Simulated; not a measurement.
# SrCoS3, PBE with spin-orbit coupling: a self-consistent calculation at fixed positions

Program: an electronic-structure code (development build), plane waves with its own PAW datasets. The cell is a known structure type with other elements put in, then strained and with its atoms displaced. It was generated, and needn't be a real material.

## Input

Lengths are in Å, energies in eV and positions fractional. Keys for the starting density, mixing and convergence are left out.

```yaml
crystal:
  lattice:
    - [4.380133, 0.031054, -0.006078]
    - [0.031054, 4.37491, 0.093449]
    - [-0.006078, 0.093449, 4.349282]
  atoms:
    - { symbol: Sr, position: [0.998523, 0.01067, 0.976487] }
    - { symbol: Co, position: [0.509855, 0.496246, 0.462466], spin: 3, spin_axis: [-0.8565, -0.48282, 0.18247] }
    - { symbol: S, position: [0.516032, 0.45409, 0.991922] }
    - { symbol: S, position: [0.024649, 0.516348, 0.435141] }
    - { symbol: S, position: [0.483112, 0.013428, 0.505448] }
kpoints:
  mp_grid: { grid: [4, 4, 4], shift: [0.5, 0.0, 0.0] }
magnetization:
  noncollinear: true
  spin_orbit: true
scf:
  occupations: { method: fermi_dirac, width: 0.0403 }
hamiltonian:
  pseudopotentials: { kind: paw_fr }
  xc: pbe
basis:
  ecutwfc: 420
```

## Result

- Free energy: -11380.1203 eV per cell, -2276.0241 eV per atom (its zero depends on the PAW datasets)
- Energy extrapolated to zero smearing: -11380.1065 eV per cell
- Valence electrons: 45
- k-points at the start of the run: 64
- Spin: spinor wavefunctions
- Total spin moment of the cell: about (-0.9, 0.0, 0.1) μB

Electrons near each atom are the smooth valence density's integral over a sphere (radii in Å: Sr 1.40, Co 1.39, S 1.32). The spheres may overlap, only waves up to 11 Å⁻¹ are summed, and the values aren't ionic charges. The spin moments are the program's own, under a smooth weight round each atom that overlaps its neighbours', so an atom can show some of a neighbour's spin and they needn't add up to the total.

| Atom | Electrons | Spin moment (x, y, z), μB |
|---|---|---|
| Sr 1 | 8.14 | -0.01, 0.00, 0.00 |
| Co 2 | 17.65 | -0.62, 0.00, 0.07 |
| S 3 | 5.56 | -0.10, 0.00, 0.01 |
| S 4 | 5.51 | -0.07, 0.00, 0.01 |
| S 5 | 5.51 | -0.09, 0.00, 0.01 |

Long-wave Fourier components of the smooth valence density, as its integral over the cell times exp(-iG·r), in electrons:

| h k l | d, Å | Re | Im |
|---|---|---|---|
| 1 0 0 | 4.380 | -12.0 | 0.30 |
| 0 1 0 | 4.372 | -11.8 | -1.88 |
| 0 0 1 | 4.346 | -11.3 | -3.69 |
| 0 1 1 | 3.150 | 14.5 | 3.95 |
| 1 1 0 | 3.116 | 14.8 | 0.42 |
| 1 0 -1 | 3.090 | 14.6 | -2.09 |
| 1 0 1 | 3.080 | 14.5 | 2.60 |
| 1 -1 0 | 3.072 | 14.4 | -2.16 |
| 0 1 -1 | 3.018 | 13.8 | -5.49 |
| 1 1 1 | 2.567 | -1.88 | -1.27 |
| 1 -1 -1 | 2.548 | -1.98 | 2.17 |
| 1 1 -1 | 2.499 | -2.47 | 1.59 |
| 1 -1 1 | 2.471 | -2.74 | -0.64 |
| 2 0 0 | 2.190 | 16.5 | -1.56 |

This state isn't known to be the ground state.
